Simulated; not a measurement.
# In4P2S8Au2, RPBE: a self-consistent calculation at fixed positions

Program: an electronic-structure code (development build), plane waves with its own PAW datasets. The cell is a known structure type with other elements put in, at an estimated volume. It was generated, and needn't be a real material.

## Input

Lengths are in Å, energies in eV and positions fractional. Keys for the starting density, mixing and convergence are left out.

```yaml
crystal:
  lattice:
    - [6.315894, 0.0, 0.0]
    - [0.0, 6.539482, 0.0]
    - [-0.430418, 0.0, 9.160914]
  atoms:
    - { symbol: In, position: [0.457, 0.25, 0.8346] }
    - { symbol: In, position: [0.543, 0.75, 0.1654] }
    - { symbol: P, position: [0.2669, 0.25, 0.2804] }
    - { symbol: P, position: [0.7331, 0.75, 0.7196] }
    - { symbol: S, position: [0.307, 0.25, 0.4939] }
    - { symbol: S, position: [0.693, 0.75, 0.5061] }
    - { symbol: S, position: [0.9061, 0.0054, 0.7622] }
    - { symbol: S, position: [0.0939, 0.5054, 0.2378] }
    - { symbol: S, position: [0.0939, 0.9946, 0.2378] }
    - { symbol: S, position: [0.9061, 0.4946, 0.7622] }
    - { symbol: Au, position: [0.0, 0.5, 0.0] }
    - { symbol: Au, position: [0.0, 0.0, 0.0] }
    - { symbol: In, position: [0.7959, 0.25, 0.4641] }
    - { symbol: In, position: [0.2041, 0.75, 0.5359] }
    - { symbol: S, position: [0.528, 0.25, 0.1738] }
    - { symbol: S, position: [0.472, 0.75, 0.8262] }
kpoints:
  mp_grid: { grid: [3, 3, 2], shift: [0.5, 0.0, 0.5] }
magnetization:
  spin_polarized: false
scf:
  occupations: { method: fermi_dirac }
  lower_state_search: "off"
hamiltonian:
  pseudopotentials: { kind: paw }
  xc: rpbe
basis:
  ecutwfc: 420
```

## Result

- Free energy: -57517.5321 eV per cell, -3594.8458 eV per atom (its zero depends on the PAW datasets)
- Energy extrapolated to zero smearing: -57517.5304 eV per cell
- Valence electrons: 148
- k-points at the start of the run: 6
- Spin: not polarised

Electrons near each atom are the smooth valence density's integral over a sphere (radii in Å: In 1.40, P 1.39, S 1.32, Au 1.40). The spheres may overlap, only waves up to 11 Å⁻¹ are summed, and the values aren't ionic charges.

| Atom | Electrons |
|---|---|
| In 1 | 11.22 |
| In 2 | 11.22 |
| P 3 | 6.00 |
| P 4 | 6.00 |
| S 5 | 5.54 |
| S 6 | 5.54 |
| S 7 | 5.67 |
| S 8 | 5.67 |
| S 9 | 5.67 |
| S 10 | 5.67 |
| Au 11 | 18.05 |
| Au 12 | 18.05 |
| In 13 | 11.26 |
| In 14 | 11.26 |
| S 15 | 5.54 |
| S 16 | 5.54 |

Long-wave Fourier components of the smooth valence density, as its integral over the cell times exp(-iG·r), in electrons:

| h k l | d, Å | Re | Im |
|---|---|---|---|
| 0 0 1 | 9.161 | 18.6 | 0.00 |
| 1 0 0 | 6.309 | 20.9 | 0.00 |
| 0 1 1 | 5.322 | -1.47 | 0.00 |
| 0 1 -1 | 5.322 | 1.47 | 0.00 |
| 1 0 -1 | 5.314 | 22.9 | 0.00 |
| 1 0 1 | 5.086 | 9.86 | 0.00 |
| 0 0 2 | 4.580 | 20.0 | 0.00 |
| 1 1 0 | 4.540 | 1.56 | 0.00 |
| 1 -1 0 | 4.540 | -1.56 | 0.00 |
| 1 1 -1 | 4.124 | -2.28 | 0.00 |
| 1 -1 -1 | 4.124 | 2.28 | 0.00 |
| 1 1 1 | 4.015 | -19.9 | 0.00 |
| 1 -1 1 | 4.015 | 19.9 | 0.00 |
| 1 0 -2 | 3.792 | 32.2 | 0.00 |

This state isn't known to be the ground state.
